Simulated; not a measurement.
# Ga2Si, a composed functional: a self-consistent calculation at fixed positions

Program: an electronic-structure code (development build), plane waves with its own PAW datasets. The cell is a known structure type with other elements put in, then strained and with its atoms displaced. It was generated, and needn't be a real material.

## Input

Lengths are in Å, energies in eV and positions fractional. Keys for the starting density, mixing and convergence are left out.

```yaml
crystal:
  lattice:
    - [1.816104, 3.179266, 0.055357]
    - [-1.936481, 3.248765, 0.026384]
    - [0.038158, 0.062155, 4.866606]
  atoms:
    - { symbol: Ga, position: [0.357641, 0.318043, 0.42096] }
    - { symbol: Ga, position: [0.661549, 0.667413, 0.586312] }
    - { symbol: Si, position: [0.001024, 0.005018, 0.004699] }
kpoints:
  mp_grid: { grid: [6, 6, 4], shift: [0.0, 0.5, 0.0] }
magnetization:
  spin_polarized: false
scf:
  occupations: { method: fermi_dirac }
  lower_state_search: "off"
hamiltonian:
  pseudopotentials: { kind: paw }
  xc: { exchange: r2scan, correlation: pbe }
basis:
  ecutwfc: 500
```

## Result

- Free energy: -8215.9465 eV per cell, -2738.6488 eV per atom (its zero depends on the PAW datasets)
- Energy extrapolated to zero smearing: -8215.9213 eV per cell
- Valence electrons: 30
- k-points at the start of the run: 72
- Spin: not polarised

Electrons near each atom are the smooth valence density's integral over a sphere (radii in Å: Ga 1.40, Si 1.40). The spheres may overlap, only waves up to 11 Å⁻¹ are summed, and the values aren't ionic charges.

| Atom | Electrons |
|---|---|
| Ga 1 | 12.31 |
| Ga 2 | 12.30 |
| Si 3 | 2.76 |

Long-wave Fourier components of the smooth valence density, as its integral over the cell times exp(-iG·r), in electrons:

| h k l | d, Å | Re | Im |
|---|---|---|---|
| 0 0 1 | 4.865 | -16.8 | 0.37 |
| 0 1 0 | 3.293 | -7.41 | -0.44 |
| 1 1 0 | 3.212 | -7.52 | 0.08 |
| 1 0 0 | 3.187 | -9.66 | 0.65 |
| 0 1 -1 | 2.728 | 15.0 | 0.98 |
| 0 1 1 | 2.726 | -0.09 | -0.06 |
| 1 1 1 | 2.713 | 15.0 | -0.58 |
| 1 0 1 | 2.699 | 2.35 | -0.16 |
| 1 0 -1 | 2.634 | 15.7 | -0.56 |
| 0 0 2 | 2.433 | 8.59 | -0.40 |
| 1 1 2 | 1.964 | -13.7 | 0.83 |
| 1 0 2 | 1.959 | 5.49 | -0.59 |
| 0 1 -2 | 1.958 | -13.6 | -1.23 |
| 0 1 2 | 1.956 | 7.15 | 0.01 |

This state isn't known to be the ground state.
